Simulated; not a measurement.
# Ir2P8, PBE: a self-consistent calculation at fixed positions

Program: an electronic-structure code (development build), plane waves with its own PAW datasets. The cell is disordered. It was generated, and needn't be a real material.

## Input

Lengths are in Å, energies in eV and positions fractional. Keys for the starting density, mixing and convergence are left out.

```yaml
crystal:
  lattice:
    - [6.156715, 0.354609, 0.523402]
    - [-0.816298, 5.579196, -0.307139]
    - [-1.034834, 0.082066, 5.759964]
  atoms:
    - { symbol: Ir, position: [0.26802, 0.061706, 0.895123] }
    - { symbol: Ir, position: [0.586754, 0.673298, 0.031872] }
    - { symbol: P, position: [0.041504, 0.614782, 0.01439] }
    - { symbol: P, position: [0.300498, 0.841402, 0.349657] }
    - { symbol: P, position: [0.943716, 0.804999, 0.572393] }
    - { symbol: P, position: [0.529759, 0.342319, 0.398471] }
    - { symbol: P, position: [0.882419, 0.25563, 0.660492] }
    - { symbol: P, position: [0.104233, 0.259032, 0.295958] }
    - { symbol: P, position: [0.260931, 0.514367, 0.666721] }
    - { symbol: P, position: [0.721971, 0.176556, 0.055358] }
kpoints:
  mp_grid: { grid: [3, 3, 3], shift: [0.5, 0.0, 0.5] }
magnetization:
  spin_polarized: false
scf:
  occupations: { method: fermi_dirac }
hamiltonian:
  pseudopotentials: { kind: paw }
  xc: pbe
basis:
  ecutwfc: 420
```

## Result

- Free energy: -29906.7948 eV per cell, -2990.6795 eV per atom (its zero depends on the PAW datasets)
- Energy extrapolated to zero smearing: -29906.6663 eV per cell
- Valence electrons: 74
- k-points at the start of the run: 14
- Spin: not polarised

Electrons near each atom are the smooth valence density's integral over a sphere (radii in Å: Ir 1.40, P 1.39). The spheres may overlap, only waves up to 11 Å⁻¹ are summed, and the values aren't ionic charges.

| Atom | Electrons |
|---|---|
| Ir 1 | 15.49 |
| Ir 2 | 15.45 |
| P 3 | 4.12 |
| P 4 | 4.08 |
| P 5 | 4.02 |
| P 6 | 4.11 |
| P 7 | 4.18 |
| P 8 | 4.21 |
| P 9 | 4.25 |
| P 10 | 4.10 |

Long-wave Fourier components of the smooth valence density, as its integral over the cell times exp(-iG·r), in electrons:

| h k l | d, Å | Re | Im |
|---|---|---|---|
| 1 0 0 | 6.136 | -7.05 | -9.40 |
| 0 0 1 | 5.827 | 19.6 | 3.61 |
| 0 1 0 | 5.622 | 2.82 | 2.95 |
| 1 0 -1 | 4.438 | -18.0 | -4.80 |
| 1 -1 0 | 4.353 | 8.86 | -4.45 |
| 0 1 -1 | 4.092 | 0.27 | 1.12 |
| 1 0 1 | 4.041 | -3.86 | 3.54 |
| 0 1 1 | 4.000 | 6.75 | 12.6 |
| 1 1 0 | 3.965 | -2.10 | -18.2 |
| 1 -1 -1 | 3.572 | 2.19 | -2.41 |
| 1 -1 1 | 3.408 | 13.1 | -2.09 |
| 1 1 -1 | 3.401 | -7.90 | -14.7 |
| 1 1 1 | 3.167 | -5.26 | -19.1 |
| 2 0 0 | 3.068 | -4.84 | -6.46 |

This state isn't known to be the ground state.
